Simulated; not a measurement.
# CoS4Mo2, PBE: a self-consistent calculation at fixed positions

Program: an electronic-structure code (development build), plane waves with its own PAW datasets. The cell is disordered. It was generated, and needn't be a real material.

## Input

Lengths are in Å, energies in eV and positions fractional. Keys for the starting density, mixing and convergence are left out.

```yaml
crystal:
  lattice:
    - [4.692393, 0.729554, 0.8351]
    - [0.008473, 4.89234, 0.328603]
    - [-0.207984, 0.33746, 5.140666]
  atoms:
    - { symbol: Co, position: [0.391849, 0.189243, 0.153003] }
    - { symbol: S, position: [0.065282, 0.03439, 0.536184] }
    - { symbol: S, position: [0.665797, 0.756722, 0.405676] }
    - { symbol: S, position: [0.030699, 0.43164, 0.886655] }
    - { symbol: S, position: [0.155748, 0.610858, 0.356341] }
    - { symbol: Mo, position: [0.531025, 0.258948, 0.617001] }
    - { symbol: Mo, position: [0.516078, 0.710202, 0.928094] }
kpoints:
  mp_grid: { grid: [4, 4, 4], shift: [0.0, 0.5, 0.0] }
magnetization:
  spin_polarized: false
scf:
  occupations: { method: fermi_dirac }
  lower_state_search: "off"
hamiltonian:
  pseudopotentials: { kind: paw }
  xc: pbe
basis:
  ecutwfc: 420
```

## Result

- Free energy: -18643.1118 eV per cell, -2663.3017 eV per atom (its zero depends on the PAW datasets)
- Energy extrapolated to zero smearing: -18642.9833 eV per cell
- Valence electrons: 69
- k-points at the start of the run: 32
- Spin: not polarised

Electrons near each atom are the smooth valence density's integral over a sphere (radii in Å: Co 1.39, S 1.32, Mo 1.40). The spheres may overlap, only waves up to 11 Å⁻¹ are summed, and the values aren't ionic charges.

| Atom | Electrons |
|---|---|
| Co 1 | 16.64 |
| S 2 | 5.30 |
| S 3 | 5.37 |
| S 4 | 5.23 |
| S 5 | 5.39 |
| Mo 6 | 12.46 |
| Mo 7 | 12.38 |

Long-wave Fourier components of the smooth valence density, as its integral over the cell times exp(-iG·r), in electrons:

| h k l | d, Å | Re | Im |
|---|---|---|---|
| 0 0 1 | 5.071 | 3.13 | -2.15 |
| 0 1 0 | 4.807 | -0.52 | -9.94 |
| 1 0 0 | 4.719 | -24.4 | -8.56 |
| 0 1 1 | 3.700 | -6.36 | -1.90 |
| 1 0 1 | 3.691 | -16.4 | -4.20 |
| 1 1 0 | 3.649 | -11.5 | 5.53 |
| 0 1 -1 | 3.310 | 1.64 | 7.17 |
| 1 0 -1 | 3.258 | 0.61 | -6.27 |
| 1 1 1 | 3.253 | -3.73 | 1.97 |
| 1 -1 0 | 3.143 | 5.60 | -9.41 |
| 1 1 -1 | 2.737 | -13.1 | -17.4 |
| 1 -1 1 | 2.684 | -5.84 | 1.67 |
| 1 -1 -1 | 2.659 | 8.44 | 6.59 |
| 0 0 2 | 2.535 | 2.66 | -7.59 |

This state isn't known to be the ground state.
